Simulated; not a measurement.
# H4Al4Sr2, PBE: a self-consistent calculation at fixed positions

Program: an electronic-structure code (development build), plane waves with its own PAW datasets. The cell is strained, with displaced atoms. It was generated, and needn't be a real material.

## Input

Lengths are in Å, energies in eV and positions fractional. Keys for the starting density, mixing and convergence are left out.

```yaml
crystal:
  lattice:
    - [6.820371, 3.919419, 0.07774]
    - [-2.249014, 3.877082, 0.019173]
    - [0.030553, 0.040738, 4.754208]
  atoms:
    - { symbol: H, position: [0.199355, 0.496476, 0.052993] }
    - { symbol: H, position: [0.694694, 0.009946, 0.080606] }
    - { symbol: H, position: [0.318754, 0.052219, 0.917992] }
    - { symbol: H, position: [0.86661, 0.439176, 0.909683] }
    - { symbol: Al, position: [0.179148, 0.527929, 0.483462] }
    - { symbol: Al, position: [0.697988, 0.053464, 0.454975] }
    - { symbol: Al, position: [0.305918, 0.017617, 0.544525] }
    - { symbol: Al, position: [0.827615, 0.549929, 0.544681] }
    - { symbol: Sr, position: [0.010501, 0.048594, 0.96983] }
    - { symbol: Sr, position: [0.477892, 0.501824, 0.954718] }
kpoints:
  mp_grid: { grid: [3, 4, 4], shift: [0.5, 0.5, 0.0] }
magnetization:
  spin_polarized: false
scf:
  occupations: { method: gaussian, width: 0.0456 }
  lower_state_search: "off"
hamiltonian:
  pseudopotentials: { kind: paw }
  xc: pbe
basis:
  ecutwfc: 420
```

## Result

- Free energy: -9303.4227 eV per cell, -930.3423 eV per atom (its zero depends on the PAW datasets)
- Energy extrapolated to zero smearing: -9303.4214 eV per cell
- Valence electrons: 36
- k-points at the start of the run: 24
- Spin: not polarised

Electrons near each atom are the smooth valence density's integral over a sphere (radii in Å: H 0.66, Al 1.40, Sr 1.40). The spheres may overlap, only waves up to 11 Å⁻¹ are summed, and the values aren't ionic charges.

| Atom | Electrons |
|---|---|
| H 1 | 0.63 |
| H 2 | 0.64 |
| H 3 | 0.67 |
| H 4 | 0.66 |
| Al 5 | 2.15 |
| Al 6 | 2.14 |
| Al 7 | 2.22 |
| Al 8 | 2.18 |
| Sr 9 | 8.10 |
| Sr 10 | 8.05 |

Long-wave Fourier components of the smooth valence density, as its integral over the cell times exp(-iG·r), in electrons:

| h k l | d, Å | Re | Im |
|---|---|---|---|
| 1 0 0 | 7.865 | 0.86 | -1.95 |
| 0 0 1 | 4.753 | 10.2 | 3.79 |
| 0 1 0 | 4.482 | -0.30 | -2.61 |
| 1 0 1 | 4.104 | 0.83 | -1.69 |
| 1 0 -1 | 4.033 | -0.65 | -1.11 |
| 2 0 0 | 3.933 | 6.65 | 1.45 |
| 1 -1 0 | 3.901 | 8.50 | 2.32 |
| 1 1 0 | 3.887 | 8.53 | -0.80 |
| 0 1 1 | 3.275 | 0.32 | -2.77 |
| 0 1 -1 | 3.247 | -0.54 | -1.25 |
| 2 0 1 | 3.060 | 7.24 | 3.16 |
| 1 1 1 | 3.035 | 10.2 | 0.67 |
| 1 -1 1 | 3.019 | 9.72 | 4.31 |
| 1 -1 -1 | 3.012 | 7.36 | 0.22 |

This state isn't known to be the ground state.
